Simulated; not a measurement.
# Er2Sr2CuAgS6, PBE: a self-consistent calculation at fixed positions

Program: an electronic-structure code (development build), plane waves with its own PAW datasets. The cell is a crystal's, with a point defect. It was generated, and needn't be a real material.

## Input

Lengths are in Å, energies in eV and positions fractional. Keys for the starting density, mixing and convergence are left out.

```yaml
crystal:
  lattice:
    - [3.887775, 0.008066, -0.119643]
    - [1.930574, -6.746076, -0.018173]
    - [0.307658, 0.064882, -10.529467]
  atoms:
    - { symbol: Er, position: [0.038476, 0.007226, 0.992856] }
    - { symbol: Er, position: [0.9709, 0.017169, 0.514607] }
    - { symbol: Sr, position: [0.8827, 0.51441, 0.753879] }
    - { symbol: Sr, position: [0.20235, 0.497798, 0.24608] }
    - { symbol: Cu, position: [0.489407, 0.045024, 0.75301] }
    - { symbol: Ag, position: [0.52011, 0.911858, 0.230544] }
    - { symbol: S, position: [0.313688, 0.296223, 0.916005] }
    - { symbol: S, position: [0.60546, 0.723118, 0.431357] }
    - { symbol: S, position: [0.566158, 0.740264, 0.051863] }
    - { symbol: S, position: [0.314909, 0.281315, 0.563066] }
    - { symbol: S, position: [0.029738, 0.868979, 0.761608] }
    - { symbol: S, position: [0.827361, 0.156604, 0.24487] }
kpoints:
  mp_grid: { grid: [5, 3, 2], shift: [0.0, 0.0, 0.0] }
magnetization:
  spin_polarized: false
scf:
  occupations: { method: fermi_dirac, width: 0.144 }
  lower_state_search: "off"
hamiltonian:
  pseudopotentials: { kind: paw }
  xc: pbe
basis:
  ecutwfc: 420
```

## Result

- Free energy: -50905.5599 eV per cell, -4242.1300 eV per atom (its zero depends on the PAW datasets)
- Energy extrapolated to zero smearing: -50904.5885 eV per cell
- Valence electrons: 138
- k-points at the start of the run: 16
- Spin: not polarised

Electrons near each atom are the smooth valence density's integral over a sphere (radii in Å: Er 1.40, Sr 1.40, Cu 1.40, Ag 1.40, S 1.32). The spheres may overlap, only waves up to 11 Å⁻¹ are summed, and the values aren't ionic charges.

| Atom | Electrons |
|---|---|
| Er 1 | 20.07 |
| Er 2 | 19.94 |
| Sr 3 | 8.12 |
| Sr 4 | 7.99 |
| Cu 5 | 18.76 |
| Ag 6 | 18.40 |
| S 7 | 5.39 |
| S 8 | 5.31 |
| S 9 | 5.55 |
| S 10 | 5.38 |
| S 11 | 5.59 |
| S 12 | 5.41 |

Long-wave Fourier components of the smooth valence density, as its integral over the cell times exp(-iG·r), in electrons:

| h k l | d, Å | Re | Im |
|---|---|---|---|
| 0 0 1 | 10.514 | 3.57 | 4.07 |
| 0 1 0 | 6.750 | 57.7 | 1.40 |
| 0 1 -1 | 5.712 | -10.9 | -2.27 |
| 0 1 1 | 5.649 | 15.5 | 8.09 |
| 0 0 2 | 5.257 | -7.58 | -3.17 |
| 0 1 -2 | 4.172 | 10.5 | 0.03 |
| 0 1 2 | 4.123 | 12.6 | -9.35 |
| 1 0 0 | 3.735 | 4.22 | -2.29 |
| 1 1 0 | 3.728 | -5.17 | -3.73 |
| 1 0 1 | 3.589 | -0.53 | -1.26 |
| 1 1 1 | 3.575 | -7.87 | -11.6 |
| 0 0 3 | 3.505 | -7.62 | 4.57 |
| 1 1 -1 | 3.455 | 4.67 | -1.15 |
| 1 0 -1 | 3.454 | -3.52 | -12.3 |

This state isn't known to be the ground state.
